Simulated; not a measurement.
# LuCl2, PBE: a self-consistent calculation at fixed positions

Program: an electronic-structure code (development build), plane waves with its own PAW datasets. The system is an isolated atom, molecule or cluster in a periodic box.

## Input

Lengths are in Å, energies in eV and positions fractional. Keys for the starting density, mixing and convergence are left out.

```yaml
crystal:
  lattice:
    - [10.768345, 0.0, 0.0]
    - [0.0, 10.678324, 0.0]
    - [0.0, 0.0, 13.757189]
  atoms:
    - { symbol: Lu, position: [0.50444864, 0.491310954, 0.498154155] }
    - { symbol: Cl, position: [0.59086041, 0.587411247, 0.679748796] }
    - { symbol: Cl, position: [0.40913959, 0.412588753, 0.320251204] }
kpoints:
  mp_grid: { grid: [1, 1, 1], shift: [0.0, 0.0, 0.0] }
magnetization:
  spin_polarized: false
scf:
  occupations: { method: fermi_dirac }
  lower_state_search: "off"
hamiltonian:
  pseudopotentials: { kind: paw }
  xc: pbe
total_charge: -1
basis:
  ecutwfc: 420
```

## Result

- Free energy: -16896.4441 eV per cell, -5632.1480 eV per atom (its zero depends on the PAW datasets)
- Energy extrapolated to zero smearing: -16896.4438 eV per cell
- Valence electrons: 40
- k-points at the start of the run: 1
- Spin: not polarised

Electrons near each atom are the smooth valence density's integral over a sphere (radii in Å: Lu 1.40, Cl 1.28). The spheres may overlap, only waves up to 11 Å⁻¹ are summed, and the values aren't ionic charges.

| Atom | Electrons |
|---|---|
| Lu 1 | 22.57 |
| Cl 2 | 6.15 |
| Cl 3 | 6.16 |

Long-wave Fourier components of the smooth valence density, as its integral over the cell times exp(-iG·r), in electrons:

| h k l | d, Å | Re | Im |
|---|---|---|---|
| 0 0 1 | 13.757 | -30.5 | -0.26 |
| 1 0 0 | 10.768 | -35.7 | 0.69 |
| 0 1 0 | 10.678 | -35.8 | -1.30 |
| 1 0 1 | 8.480 | 21.5 | -0.41 |
| 1 0 -1 | 8.480 | 34.8 | -0.92 |
| 0 1 1 | 8.435 | 21.8 | 1.54 |
| 0 1 -1 | 8.435 | 34.6 | 1.02 |
| 1 1 0 | 7.582 | 28.7 | 0.60 |
| 1 -1 0 | 7.582 | 36.1 | -1.90 |
| 0 0 2 | 6.879 | 14.4 | 0.52 |
| 1 1 1 | 6.641 | -14.4 | -0.85 |
| 1 1 -1 | 6.641 | -35.1 | -0.34 |
| 1 -1 1 | 6.641 | -27.5 | 1.61 |
| 1 -1 -1 | 6.641 | -28.0 | 2.11 |

This state isn't known to be the ground state.
